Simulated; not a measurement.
# Sb2Te2Se, ωPBEh: a self-consistent calculation at fixed positions

Program: an electronic-structure code (development build), plane waves with its own PAW datasets. The cell matches entry 9007591 of the Crystallography Open Database, at 1.005 times its volume per atom.

## Input

Lengths are in Å, energies in eV and positions fractional. Keys for the starting density, mixing and convergence are left out.

```yaml
crystal:
  lattice:
    - [2.097773, 3.633446, 0.0]
    - [-2.097773, 3.633446, 0.0]
    - [0.0, -2.422297, 9.996982]
  atoms:
    - { symbol: Sb, position: [0.3942, 0.3942, 0.1826] }
    - { symbol: Sb, position: [0.6058, 0.6058, 0.8174] }
    - { symbol: Te, position: [0.7854, 0.7854, 0.3562] }
    - { symbol: Te, position: [0.2146, 0.2146, 0.6438] }
    - { symbol: Se, position: [0.0, 0.0, 0.0] }
kpoints:
  mp_grid: { grid: [3, 3, 1], shift: [0, 0, 0] }
magnetization:
  spin_polarized: false
scf:
  occupations: { method: fermi_dirac }
hamiltonian:
  pseudopotentials: { kind: paw }
  xc: wpbeh
basis:
  ecutwfc: 420
```

## Result

The hybrid ran on the mesh above. Its free energy and density were then corrected to a 5×5×2 mesh, by adding the change that a PBE run showed between the two meshes.

- Free energy: -32403.6653 eV per cell, -6480.7331 eV per atom (its zero depends on the PAW datasets)
- Valence electrons: 78
- k-points at the start of the run: 4
- Spin: not polarised

Electrons near each atom are the smooth valence density's integral over a sphere (radii in Å: Sb 1.40, Te 1.40, Se 1.40). The spheres may overlap, only waves up to 11 Å⁻¹ are summed, and the values aren't ionic charges.

| Atom | Electrons |
|---|---|
| Sb 1 | 12.87 |
| Sb 2 | 12.87 |
| Te 3 | 14.05 |
| Te 4 | 14.05 |
| Se 5 | 14.96 |

Long-wave Fourier components of the smooth valence density, as its integral over the cell times exp(-iG·r), in electrons:

| h k l | d, Å | Re | Im |
|---|---|---|---|
| 0 0 1 | 9.997 | 8.26 | 0.00 |
| 0 0 2 | 4.998 | -8.04 | 0.00 |
| 0 1 0 | 3.607 | 1.03 | 0.00 |
| 1 1 -1 | 3.607 | 1.03 | 0.00 |
| 1 0 0 | 3.607 | 1.03 | 0.00 |
| 0 1 -1 | 3.531 | -2.54 | 0.00 |
| 1 1 0 | 3.531 | -2.54 | 0.00 |
| 1 0 -1 | 3.531 | -2.54 | 0.00 |
| 0 0 3 | 3.332 | 12.0 | 0.00 |
| 0 1 1 | 3.270 | 7.54 | 0.00 |
| 1 1 -2 | 3.270 | 7.53 | 0.00 |
| 1 0 1 | 3.270 | 7.54 | 0.00 |
| 0 1 -2 | 3.108 | 46.2 | 0.00 |
| 1 1 1 | 3.108 | 46.2 | 0.00 |

This state isn't known to be the ground state.
